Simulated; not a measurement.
# SiCN2, r2SCAN0: a self-consistent calculation at fixed positions

Program: an electronic-structure code (development build), plane waves with its own PAW datasets. The cell is a known structure type with other elements put in, at an estimated volume. It was generated, and needn't be a real material.

## Input

Lengths are in Å, energies in eV and positions fractional. Keys for the starting density, mixing and convergence are left out.

```yaml
crystal:
  lattice:
    - [1.290812, -3.20856, 0.0]
    - [0.0, 1.863928, -2.913217]
    - [3.342351, 3.20856, 0.0]
  atoms:
    - { symbol: Si, position: [0.0, 0.0, 0.0] }
    - { symbol: C, position: [0.5, 0.5, 0.5] }
    - { symbol: "N", position: [0.37, 0.63, 0.11] }
    - { symbol: "N", position: [0.63, 0.37, 0.89] }
kpoints:
  mp_grid: { grid: [4, 4, 3], shift: [0, 0, 0] }
magnetization:
  spin_polarized: false
scf:
  occupations: { method: gaussian, width: 0.0101 }
hamiltonian:
  pseudopotentials: { kind: paw }
  xc: r2scan0
basis:
  ecutwfc: 500
```

## Result

The hybrid ran on the mesh above. Its free energy and density were then corrected to a 6×6×4 mesh, by adding the change that an r2SCAN run showed between the two meshes.

- Free energy: -1649.8125 eV per cell, -412.4531 eV per atom (its zero depends on the PAW datasets)
- Valence electrons: 18
- k-points at the start of the run: 17
- Spin: not polarised

Electrons near each atom are the smooth valence density's integral over a sphere (radii in Å: Si 1.40, C 1.06, N 1.02). The spheres may overlap, only waves up to 11 Å⁻¹ are summed, and the values aren't ionic charges.

| Atom | Electrons |
|---|---|
| Si 1 | 3.76 |
| C 2 | 3.52 |
| N 3 | 4.89 |
| N 4 | 4.89 |

Long-wave Fourier components of the smooth valence density, as its integral over the cell times exp(-iG·r), in electrons:

| h k l | d, Å | Re | Im |
|---|---|---|---|
| 0 0 1 | 4.181 | 5.17 | 0.00 |
| 0 1 0 | 2.913 | -5.69 | 0.00 |
| 1 0 0 | 2.913 | -5.69 | 0.00 |
| 1 -1 -1 | 2.913 | -5.69 | 0.00 |
| 0 1 1 | 2.703 | 2.05 | 0.00 |
| 1 -1 0 | 2.703 | 2.06 | 0.00 |
| 1 0 -1 | 2.703 | 2.05 | 0.00 |
| 1 0 1 | 2.166 | -3.17 | 0.00 |
| 0 1 -1 | 2.166 | -3.17 | 0.00 |
| 1 -1 -2 | 2.166 | -3.17 | 0.00 |
| 0 0 2 | 2.090 | 2.53 | 0.00 |
| 0 1 2 | 1.923 | 1.32 | 0.00 |
| 1 0 -2 | 1.923 | 1.32 | 0.00 |
| 1 -1 1 | 1.923 | 1.32 | 0.00 |

This state isn't known to be the ground state.
